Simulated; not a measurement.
# Tb2Co4, PBE: a self-consistent calculation at fixed positions

Program: an electronic-structure code (development build), plane waves with its own PAW datasets. The cell is a known structure type with other elements put in, then strained and with its atoms displaced. It was generated, and needn't be a real material.

## Input

Lengths are in Å, energies in eV and positions fractional. Keys for the starting density, mixing and convergence are left out.

```yaml
crystal:
  lattice:
    - [0.013333, 3.653953, 3.653658]
    - [3.630579, 0.024265, 3.642726]
    - [3.652255, 3.664697, 0.002589]
  atoms:
    - { symbol: Tb, position: [0.98593, 0.006819, 0.035684] }
    - { symbol: Tb, position: [0.213613, 0.249669, 0.280587] }
    - { symbol: Co, position: [0.557289, 0.619403, 0.693493] }
    - { symbol: Co, position: [0.066273, 0.658865, 0.624019] }
    - { symbol: Co, position: [0.692361, 0.575377, 0.10697] }
    - { symbol: Co, position: [0.621959, 0.129822, 0.609735] }
kpoints:
  mp_grid: { grid: [4, 4, 4], shift: [0.5, 0.5, 0.5] }
magnetization:
  spin_polarized: false
scf:
  occupations: { method: fermi_dirac }
  lower_state_search: "off"
hamiltonian:
  pseudopotentials: { kind: paw }
  xc: pbe
basis:
  ecutwfc: 420
```

## Result

- Free energy: -40381.9656 eV per cell, -6730.3276 eV per atom (its zero depends on the PAW datasets)
- Energy extrapolated to zero smearing: -40381.1197 eV per cell
- Valence electrons: 106
- k-points at the start of the run: 32
- Spin: not polarised

Electrons near each atom are the smooth valence density's integral over a sphere (radii in Å: Tb 1.40, Co 1.39). The spheres may overlap, only waves up to 11 Å⁻¹ are summed, and the values aren't ionic charges.

| Atom | Electrons |
|---|---|
| Tb 1 | 17.10 |
| Tb 2 | 17.07 |
| Co 3 | 16.61 |
| Co 4 | 16.74 |
| Co 5 | 16.74 |
| Co 6 | 16.66 |

Long-wave Fourier components of the smooth valence density, as its integral over the cell times exp(-iG·r), in electrons:

| h k l | d, Å | Re | Im |
|---|---|---|---|
| 1 1 1 | 4.222 | -4.45 | -10.7 |
| 0 0 1 | 4.218 | -3.89 | 6.59 |
| 1 0 0 | 4.201 | 1.76 | 10.1 |
| 0 1 0 | 4.185 | -6.99 | 3.08 |
| 1 0 1 | 3.647 | 0.57 | -3.84 |
| 1 1 0 | 3.647 | 2.97 | -1.09 |
| 0 1 1 | 3.635 | -15.0 | -0.90 |
| 1 1 2 | 2.587 | 20.1 | 1.61 |
| 2 1 1 | 2.584 | 21.7 | -12.7 |
| 1 0 -1 | 2.577 | 17.4 | 16.9 |
| 0 1 -1 | 2.574 | 18.8 | 5.65 |
| 1 2 1 | 2.571 | 19.5 | -0.22 |
| 1 -1 0 | 2.562 | 18.0 | -6.63 |
| 2 1 2 | 2.206 | 22.6 | -24.5 |

This state isn't known to be the ground state.
